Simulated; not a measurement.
# B3LiLa4N6, r2SCAN: a self-consistent calculation at fixed positions

Program: an electronic-structure code (development build), plane waves with its own PAW datasets. The cell is a known structure type with other elements put in, then strained and with its atoms displaced. It was generated, and needn't be a real material.

## Input

Lengths are in Å, energies in eV and positions fractional. Keys for the starting density, mixing and convergence are left out.

```yaml
crystal:
  lattice:
    - [-3.679091, 3.525596, 3.547272]
    - [3.704024, -3.636673, 3.683281]
    - [3.728219, 3.6858, -3.658349]
  atoms:
    - { symbol: B, position: [0.004455, 0.496532, 0.499186] }
    - { symbol: B, position: [0.498731, 0.996225, 0.49374] }
    - { symbol: B, position: [0.501773, 0.502048, 0.998263] }
    - { symbol: Li, position: [0.002582, 0.002271, 0.000258] }
    - { symbol: La, position: [0.497349, 0.498009, 0.499569] }
    - { symbol: La, position: [0.4983, 0.002104, 0.00138] }
    - { symbol: La, position: [0.99594, 0.999527, 0.495385] }
    - { symbol: La, position: [0.992821, 0.499753, 0.005345] }
    - { symbol: "N", position: [0.002663, 0.314719, 0.311119] }
    - { symbol: "N", position: [0.313528, 0.99916, 0.309012] }
    - { symbol: "N", position: [0.99797, 0.68804, 0.683933] }
    - { symbol: "N", position: [0.687804, 0.99841, 0.686344] }
    - { symbol: "N", position: [0.319121, 0.317474, 0.001949] }
    - { symbol: "N", position: [0.690239, 0.689167, 0.997287] }
kpoints:
  mp_grid: { grid: [4, 4, 4], shift: [0.0, 0.0, 0.0] }
magnetization:
  spin_polarized: false
scf:
  occupations: { method: cold, width: 0.0807 }
  lower_state_search: "off"
hamiltonian:
  pseudopotentials: { kind: paw }
  xc: r2scan
basis:
  ecutwfc: 500
```

## Result

- Free energy: -28058.9347 eV per cell, -2004.2096 eV per atom (its zero depends on the PAW datasets)
- Energy extrapolated to zero smearing: -28058.9343 eV per cell
- Valence electrons: 86
- k-points at the start of the run: 36
- Spin: not polarised

Electrons near each atom are the smooth valence density's integral over a sphere (radii in Å: B 1.15, Li 1.40, La 1.40, N 1.02). The spheres may overlap, only waves up to 11 Å⁻¹ are summed, and the values aren't ionic charges.

| Atom | Electrons |
|---|---|
| B 1 | 4.09 |
| B 2 | 4.35 |
| B 3 | 4.39 |
| Li 4 | 3.03 |
| La 5 | 8.34 |
| La 6 | 8.34 |
| La 7 | 8.33 |
| La 8 | 8.33 |
| N 9 | 5.16 |
| N 10 | 5.17 |
| N 11 | 5.07 |
| N 12 | 5.13 |
| N 13 | 5.16 |
| N 14 | 5.15 |

Long-wave Fourier components of the smooth valence density, as its integral over the cell times exp(-iG·r), in electrons:

| h k l | d, Å | Re | Im |
|---|---|---|---|
| 0 0 1 | 5.210 | 2.36 | -0.71 |
| 0 1 0 | 5.200 | 2.23 | 0.00 |
| 0 1 -1 | 5.184 | 2.46 | -0.05 |
| 1 0 -1 | 5.163 | 2.42 | 0.59 |
| 1 -1 0 | 5.139 | 2.44 | -0.22 |
| 1 0 0 | 5.027 | 2.19 | 0.33 |
| 1 -1 -1 | 3.716 | -4.56 | -1.04 |
| 1 1 -1 | 3.614 | -4.09 | -0.75 |
| 1 -1 1 | 3.604 | -4.14 | -0.36 |
| 1 0 -2 | 3.027 | -9.73 | 0.57 |
| 1 -2 0 | 3.014 | -9.96 | 0.02 |
| 0 1 1 | 3.009 | -9.94 | -0.14 |
| 0 1 -2 | 3.000 | -9.87 | -0.29 |
| 0 2 -1 | 2.994 | -9.75 | 0.23 |

This state isn't known to be the ground state.
